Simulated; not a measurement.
# HoRh2Ge2, PBE: a self-consistent calculation at fixed positions

Program: an electronic-structure code (development build), plane waves with its own PAW datasets. The cell is a known structure type with other elements put in, then strained and with its atoms displaced. It was generated, and needn't be a real material.

## Input

Lengths are in Å, energies in eV and positions fractional. Keys for the starting density, mixing and convergence are left out.

```yaml
crystal:
  lattice:
    - [0.035502, 4.011123, 0.064414]
    - [4.149056, 0.035502, -0.0426]
    - [2.144634, 1.944147, -4.832344]
  atoms:
    - { symbol: Ho, position: [0.010368, 0.977022, 0.073928] }
    - { symbol: Rh, position: [0.741503, 0.242092, 0.500334] }
    - { symbol: Rh, position: [0.199276, 0.791401, 0.489429] }
    - { symbol: Ge, position: [0.326178, 0.471972, 0.23326] }
    - { symbol: Ge, position: [0.627042, 0.663329, 0.741797] }
kpoints:
  mp_grid: { grid: [5, 5, 4], shift: [0.0, 0.5, 0.5] }
magnetization:
  spin_polarized: false
scf:
  occupations: { method: fermi_dirac }
  lower_state_search: "off"
hamiltonian:
  pseudopotentials: { kind: paw }
  xc: pbe
basis:
  ecutwfc: 420
```

## Result

- Free energy: -32713.9316 eV per cell, -6542.7863 eV per atom (its zero depends on the PAW datasets)
- Energy extrapolated to zero smearing: -32713.5896 eV per cell
- Valence electrons: 83
- k-points at the start of the run: 50
- Spin: not polarised

Electrons near each atom are the smooth valence density's integral over a sphere (radii in Å: Ho 1.40, Rh 1.40, Ge 1.40). The spheres may overlap, only waves up to 11 Å⁻¹ are summed, and the values aren't ionic charges.

| Atom | Electrons |
|---|---|
| Ho 1 | 19.24 |
| Rh 2 | 16.74 |
| Rh 3 | 16.86 |
| Ge 4 | 13.80 |
| Ge 5 | 13.78 |

Long-wave Fourier components of the smooth valence density, as its integral over the cell times exp(-iG·r), in electrons:

| h k l | d, Å | Re | Im |
|---|---|---|---|
| 0 0 1 | 4.840 | -12.1 | -8.64 |
| 0 1 1 | 3.843 | -0.22 | -0.32 |
| 0 1 0 | 3.783 | 2.98 | 9.26 |
| 1 0 0 | 3.748 | 6.26 | -2.29 |
| 1 0 1 | 3.662 | -8.10 | -12.7 |
| 1 1 1 | 2.909 | 10.2 | -11.2 |
| 1 -1 0 | 2.857 | 8.76 | 1.19 |
| 0 1 2 | 2.574 | 23.6 | -12.3 |
| 1 0 -1 | 2.555 | 23.2 | 5.35 |
| 0 1 -1 | 2.521 | 14.6 | 2.72 |
| 1 1 0 | 2.503 | 30.1 | 2.33 |
| 1 -1 -1 | 2.503 | 23.5 | 4.81 |
| 1 1 2 | 2.484 | 25.8 | -6.23 |
| 1 0 2 | 2.475 | 18.6 | -6.15 |

This state isn't known to be the ground state.
